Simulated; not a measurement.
# Sn4Ni4Co4, r2SCAN: a self-consistent calculation at fixed positions

Program: an electronic-structure code (development build), plane waves with its own PAW datasets. The cell is a slab in vacuum. It was generated, and needn't be a real material.

## Input

Lengths are in Å, energies in eV and positions fractional. Keys for the starting density, mixing and convergence are left out.

```yaml
crystal:
  lattice:
    - [6.816566, 0.0, 0.0]
    - [1.276905, -4.040274, 0.0]
    - [0.0, 0.0, 22.07549816]
  atoms:
    - { symbol: Sn, position: [0.181314, 0.299275, 0.38504227] }
    - { symbol: Sn, position: [0.871902, 0.922487, 0.52131153] }
    - { symbol: Sn, position: [0.640293, 0.569598, 0.40516522] }
    - { symbol: Sn, position: [0.334574, 0.18651, 0.54495913] }
    - { symbol: Ni, position: [0.550829, 0.072259, 0.45586466] }
    - { symbol: Ni, position: [0.198562, 0.73367, 0.59156229] }
    - { symbol: Ni, position: [0.961673, 0.347429, 0.47390441] }
    - { symbol: Ni, position: [0.631586, 0.02459, 0.61495773] }
    - { symbol: Co, position: [0.913373, 0.893733, 0.39222757] }
    - { symbol: Co, position: [0.56825, 0.535501, 0.54433013] }
    - { symbol: Co, position: [0.257637, 0.724562, 0.46988747] }
    - { symbol: Co, position: [0.89471, 0.338161, 0.58876155] }
kpoints:
  mp_grid: { grid: [3, 5, 1], shift: [0.5, 0.0, 0.0] }
magnetization:
  spin_polarized: false
scf:
  occupations: { method: fermi_dirac, width: 0.0487 }
  lower_state_search: "off"
hamiltonian:
  pseudopotentials: { kind: paw }
  xc: r2scan
efield:
  axis: 3
  dipole_correction: true
  amplitude: -0.072
basis:
  ecutwfc: 500
```

## Result

- Free energy: -68052.0213 eV per cell, -5671.0018 eV per atom (its zero depends on the PAW datasets)
- Energy extrapolated to zero smearing: -68051.9503 eV per cell
- Valence electrons: 196
- k-points at the start of the run: 8
- Spin: not polarised

Electrons near each atom are the smooth valence density's integral over a sphere (radii in Å: Sn 1.40, Ni 1.38, Co 1.39). The spheres may overlap, only waves up to 11 Å⁻¹ are summed, and the values aren't ionic charges.

| Atom | Electrons |
|---|---|
| Sn 1 | 12.24 |
| Sn 2 | 12.63 |
| Sn 3 | 12.37 |
| Sn 4 | 12.61 |
| Ni 5 | 17.90 |
| Ni 6 | 17.50 |
| Ni 7 | 17.96 |
| Ni 8 | 17.39 |
| Co 9 | 16.36 |
| Co 10 | 16.68 |
| Co 11 | 16.50 |
| Co 12 | 16.58 |

Long-wave Fourier components of the smooth valence density, as its integral over the cell times exp(-iG·r), in electrons:

| h k l | d, Å | Re | Im |
|---|---|---|---|
| 0 0 1 | 22.076 | -172 | 2.39 |
| 0 0 2 | 11.038 | 112 | -4.99 |
| 0 0 3 | 7.359 | -40.1 | 6.88 |
| 1 0 0 | 6.500 | 4.79 | 11.0 |
| 1 0 1 | 6.235 | -5.53 | -16.6 |
| 1 0 -1 | 6.235 | -0.61 | -0.23 |
| 1 0 2 | 5.601 | 1.41 | 13.3 |
| 1 0 -2 | 5.601 | -3.76 | -9.44 |
| 0 0 4 | 5.519 | -16.6 | -6.13 |
| 1 0 3 | 4.871 | 5.52 | -2.24 |
| 1 0 -3 | 4.871 | 5.69 | 13.3 |
| 0 0 5 | 4.415 | 42.3 | 1.40 |
| 1 0 4 | 4.207 | -10.6 | -10.2 |
| 1 0 -4 | 4.207 | -4.81 | -10.5 |

This state isn't known to be the ground state.
